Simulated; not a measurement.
# BaAlGeH, PBE: a self-consistent calculation at fixed positions

Program: an electronic-structure code (development build), plane waves with its own PAW datasets. The cell is a known structure type with other elements put in, at an estimated volume, with no exact symmetry. It was generated, and needn't be a real material.

## Input

Lengths are in Å, energies in eV and positions fractional. Keys for the starting density, mixing and convergence are left out.

```yaml
crystal:
  lattice:
    - [2.11673863, 3.89988406, -0.03191336]
    - [-2.19343947, 3.94416784, 0.12240524]
    - [-0.18526275, 0.06272178, 5.41299356]
  atoms:
    - { symbol: Ba, position: [0.999223, 0.053896, 0.998943] }
    - { symbol: Al, position: [0.65277, 0.690396, 0.526126] }
    - { symbol: Ge, position: [0.345661, 0.325954, 0.449294] }
    - { symbol: H, position: [0.703188, 0.653922, 0.87591] }
kpoints:
  mp_grid: { grid: [5, 5, 4], shift: [0.0, 0.0, 0.5] }
magnetization:
  spin_polarized: false
scf:
  occupations: { method: methfessel_paxton, width: 0.012 }
  lower_state_search: "off"
hamiltonian:
  pseudopotentials: { kind: paw }
  xc: pbe
basis:
  ecutwfc: 420
```

## Result

- Free energy: -10799.6580 eV per cell, -2699.9145 eV per atom (its zero depends on the PAW datasets)
- Energy extrapolated to zero smearing: -10799.6580 eV per cell
- Valence electrons: 28
- k-points at the start of the run: 50
- Spin: not polarised

Electrons near each atom are the smooth valence density's integral over a sphere (radii in Å: Ba 1.40, Al 1.40, Ge 1.40, H 0.66). The spheres may overlap, only waves up to 11 Å⁻¹ are summed, and the values aren't ionic charges.

| Atom | Electrons |
|---|---|
| Ba 1 | 7.39 |
| Al 2 | 2.06 |
| Ge 3 | 12.99 |
| H 4 | 0.66 |

Long-wave Fourier components of the smooth valence density, as its integral over the cell times exp(-iG·r), in electrons:

| h k l | d, Å | Re | Im |
|---|---|---|---|
| 0 0 1 | 5.402 | -6.00 | -2.87 |
| 1 1 0 | 3.921 | -1.66 | 6.59 |
| 0 1 0 | 3.802 | -1.34 | -9.76 |
| 1 0 0 | 3.742 | -2.20 | -7.37 |
| 0 1 1 | 3.220 | 4.60 | 8.27 |
| 1 1 1 | 3.207 | 11.5 | -8.51 |
| 1 0 -1 | 3.151 | 12.5 | 6.31 |
| 1 1 -1 | 3.140 | 4.66 | -10.6 |
| 0 1 -1 | 3.009 | 10.5 | 5.97 |
| 1 0 1 | 3.006 | 5.65 | 9.27 |
| 0 0 2 | 2.701 | 10.2 | 6.02 |
| 0 1 2 | 2.281 | 2.46 | -8.75 |
| 1 2 0 | 2.253 | 9.72 | -0.92 |
| 1 1 2 | 2.248 | -5.13 | 2.47 |

This state isn't known to be the ground state.
